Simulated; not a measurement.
# C4SiSeOH8, PBE: a self-consistent calculation at fixed positions

Program: an electronic-structure code (development build), plane waves with its own PAW datasets. The system is an isolated atom, molecule or cluster in a periodic box.

## Input

Lengths are in Å, energies in eV and positions fractional. Keys for the starting density, mixing and convergence are left out.

```yaml
crystal:
  lattice:
    - [13.80063, 0.0, 0.0]
    - [0.0, 14.044579, 0.0]
    - [0.0, 0.0, 14.74899]
  atoms:
    - { symbol: C, position: [0.619826711, 0.455194092, 0.64129695] }
    - { symbol: C, position: [0.573942171, 0.38727546, 0.573109582] }
    - { symbol: Si, position: [0.489241215, 0.430440721, 0.510251854] }
    - { symbol: C, position: [0.407658823, 0.471740862, 0.438278306] }
    - { symbol: Se, position: [0.435716473, 0.538086439, 0.329230921] }
    - { symbol: O, position: [0.50856059, 0.637828756, 0.390791093] }
    - { symbol: C, position: [0.608034285, 0.612729508, 0.385407574] }
    - { symbol: H, position: [0.644383882, 0.514167519, 0.609354924] }
    - { symbol: H, position: [0.56132514, 0.477893044, 0.692938147] }
    - { symbol: H, position: [0.671837291, 0.419797185, 0.67159278] }
    - { symbol: H, position: [0.588253434, 0.32246265, 0.573901485] }
    - { symbol: H, position: [0.328162709, 0.443652362, 0.452250494] }
    - { symbol: H, position: [0.626621098, 0.619939981, 0.307061853] }
    - { symbol: H, position: [0.641946723, 0.67753735, 0.413725209] }
    - { symbol: H, position: [0.628584634, 0.548281, 0.408509376] }
kpoints:
  mp_grid: { grid: [1, 1, 1], shift: [0.0, 0.0, 0.0] }
magnetization:
  spin_polarized: false
scf:
  occupations: { method: fixed }
  lower_state_search: "off"
hamiltonian:
  pseudopotentials: { kind: paw }
  xc: pbe
basis:
  ecutwfc: 420
```

## Result

- Free energy: -7796.2103 eV per cell, -519.7474 eV per atom (its zero depends on the PAW datasets)
- Valence electrons: 50
- k-points at the start of the run: 1
- Spin: not polarised

Electrons near each atom are the smooth valence density's integral over a sphere (radii in Å: C 1.06, Si 1.40, Se 1.40, O 0.95, H 0.66). The spheres may overlap, only waves up to 11 Å⁻¹ are summed, and the values aren't ionic charges.

| Atom | Electrons |
|---|---|
| C 1 | 4.77 |
| C 2 | 4.58 |
| Si 3 | 4.46 |
| C 4 | 4.13 |
| Se 5 | 15.19 |
| O 6 | 5.74 |
| C 7 | 4.75 |
| H 8 | 0.98 |
| H 9 | 0.80 |
| H 10 | 1.03 |
| H 11 | 1.09 |
| H 12 | 0.75 |
| H 13 | 0.78 |
| H 14 | 0.86 |
| H 15 | 0.99 |

Long-wave Fourier components of the smooth valence density, as its integral over the cell times exp(-iG·r), in electrons:

| h k l | d, Å | Re | Im |
|---|---|---|---|
| 0 0 1 | 14.749 | -33.8 | -16.1 |
| 0 1 0 | 14.045 | -42.2 | 5.05 |
| 1 0 0 | 13.801 | -41.9 | 2.37 |
| 0 1 1 | 10.171 | 39.3 | 11.7 |
| 0 1 -1 | 10.171 | 16.5 | -15.8 |
| 1 0 1 | 10.077 | 20.5 | 12.6 |
| 1 0 -1 | 10.077 | 36.0 | -17.2 |
| 1 1 0 | 9.844 | 35.6 | -5.18 |
| 1 -1 0 | 9.844 | 35.0 | 4.29 |
| 1 1 1 | 8.188 | -25.0 | -7.49 |
| 1 1 -1 | 8.188 | -21.1 | 13.1 |
| 1 -1 1 | 8.188 | -6.03 | -16.5 |
| 1 -1 -1 | 8.188 | -40.9 | 14.2 |
| 0 0 2 | 7.375 | 1.19 | 17.2 |

This state isn't known to be the ground state.
